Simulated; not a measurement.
# CaAl2Ge2, PBE: a self-consistent calculation at fixed positions

Program: an electronic-structure code (development build), plane waves with its own PAW datasets. The cell is strained, with displaced atoms. It was generated, and needn't be a real material.

## Input

Lengths are in Å, energies in eV and positions fractional. Keys for the starting density, mixing and convergence are left out.

```yaml
crystal:
  lattice:
    - [4.070528, 0.011518, -0.016629]
    - [-2.025289, 3.531809, 0.024498]
    - [-0.028578, 0.032117, 6.906492]
  atoms:
    - { symbol: Ca, position: [0.013894, 0.990167, 0.987647] }
    - { symbol: Al, position: [0.324166, 0.648482, 0.636166] }
    - { symbol: Al, position: [0.679582, 0.34411, 0.383094] }
    - { symbol: Ge, position: [0.340119, 0.676441, 0.241535] }
    - { symbol: Ge, position: [0.672577, 0.348135, 0.747505] }
kpoints:
  mp_grid: { grid: [5, 5, 3], shift: [0.0, 0.5, 0.0] }
magnetization:
  spin_polarized: false
scf:
  occupations: { method: fermi_dirac }
  lower_state_search: "off"
hamiltonian:
  pseudopotentials: { kind: paw }
  xc: pbe
basis:
  ecutwfc: 420
```

## Result

- Free energy: -11483.4166 eV per cell, -2296.6833 eV per atom (its zero depends on the PAW datasets)
- Energy extrapolated to zero smearing: -11483.4064 eV per cell
- Valence electrons: 44
- k-points at the start of the run: 38
- Spin: not polarised

Electrons near each atom are the smooth valence density's integral over a sphere (radii in Å: Ca 1.40, Al 1.40, Ge 1.40). The spheres may overlap, only waves up to 11 Å⁻¹ are summed, and the values aren't ionic charges.

| Atom | Electrons |
|---|---|
| Ca 1 | 8.55 |
| Al 2 | 2.24 |
| Al 3 | 2.20 |
| Ge 4 | 13.19 |
| Ge 5 | 13.36 |

Long-wave Fourier components of the smooth valence density, as its integral over the cell times exp(-iG·r), in electrons:

| h k l | d, Å | Re | Im |
|---|---|---|---|
| 0 0 1 | 6.906 | 6.07 | 0.84 |
| 0 1 0 | 3.537 | -5.56 | 1.21 |
| 1 0 0 | 3.537 | -5.11 | -0.11 |
| 1 -1 0 | 3.519 | -4.82 | -1.33 |
| 0 0 2 | 3.453 | -14.8 | -0.44 |
| 0 1 1 | 3.160 | 22.6 | 0.07 |
| 1 0 -1 | 3.151 | 22.4 | -2.25 |
| 1 -1 -1 | 3.151 | -10.9 | -1.33 |
| 1 0 1 | 3.145 | -10.5 | -0.06 |
| 0 1 -1 | 3.137 | -10.2 | 1.96 |
| 1 -1 1 | 3.121 | 22.6 | 0.85 |
| 0 1 2 | 2.482 | 14.2 | 0.95 |
| 1 -1 -2 | 2.479 | 12.0 | -1.66 |
| 1 0 -2 | 2.474 | 13.9 | -2.12 |

This state isn't known to be the ground state.
